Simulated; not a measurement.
# La2Bi2, RPBE: a self-consistent calculation at fixed positions

Program: an electronic-structure code (development build), plane waves with its own PAW datasets. The cell is a crystal's, with a point defect. It was generated, and needn't be a real material.

## Input

Lengths are in Å, energies in eV and positions fractional. Keys for the starting density, mixing and convergence are left out.

```yaml
crystal:
  lattice:
    - [4.098303, -0.006035, -4.137758]
    - [-0.009834, 4.048743, -0.0038]
    - [4.050389, -0.013634, 4.089843]
  atoms:
    - { symbol: La, position: [0.991571, 0.995664, 0.993664] }
    - { symbol: Bi, position: [0.501518, 0.036971, 0.496172] }
    - { symbol: La, position: [0.997748, 0.507569, 0.505157] }
    - { symbol: Bi, position: [0.487879, 0.515379, 0.988481] }
kpoints:
  mp_grid: { grid: [3, 5, 3], shift: [0.0, 0.5, 0.0] }
magnetization:
  spin_polarized: false
scf:
  occupations: { method: fermi_dirac, width: 0.0359 }
  lower_state_search: "off"
hamiltonian:
  pseudopotentials: { kind: paw }
  xc: rpbe
basis:
  ecutwfc: 420
```

## Result

- Free energy: -37345.5856 eV per cell, -9336.3964 eV per atom (its zero depends on the PAW datasets)
- Energy extrapolated to zero smearing: -37345.5726 eV per cell
- Valence electrons: 52
- k-points at the start of the run: 23
- Spin: not polarised

Electrons near each atom are the smooth valence density's integral over a sphere (radii in Å: La 1.40, Bi 1.40). The spheres may overlap, only waves up to 11 Å⁻¹ are summed, and the values aren't ionic charges.

| Atom | Electrons |
|---|---|
| La 1 | 8.26 |
| Bi 2 | 12.81 |
| La 3 | 8.26 |
| Bi 4 | 12.81 |

Long-wave Fourier components of the smooth valence density, as its integral over the cell times exp(-iG·r), in electrons:

| h k l | d, Å | Re | Im |
|---|---|---|---|
| 1 0 0 | 5.824 | -8.58 | -0.28 |
| 0 0 1 | 5.756 | -0.03 | 1.19 |
| 1 0 -1 | 4.114 | 0.00 | -0.60 |
| 1 0 1 | 4.074 | 0.09 | -0.70 |
| 0 1 0 | 4.049 | -0.22 | -0.92 |
| 1 -1 0 | 3.328 | 0.09 | -0.59 |
| 1 1 0 | 3.321 | 0.24 | 2.44 |
| 0 1 -1 | 3.319 | -7.86 | 3.58 |
| 0 1 1 | 3.304 | -8.10 | 1.96 |
| 2 0 0 | 2.912 | 22.7 | 1.52 |
| 1 1 -1 | 2.888 | 22.1 | -2.53 |
| 1 -1 -1 | 2.883 | 22.2 | 2.54 |
| 1 -1 1 | 2.879 | 21.9 | 4.00 |
| 0 0 2 | 2.878 | 22.4 | 1.51 |

This state isn't known to be the ground state.
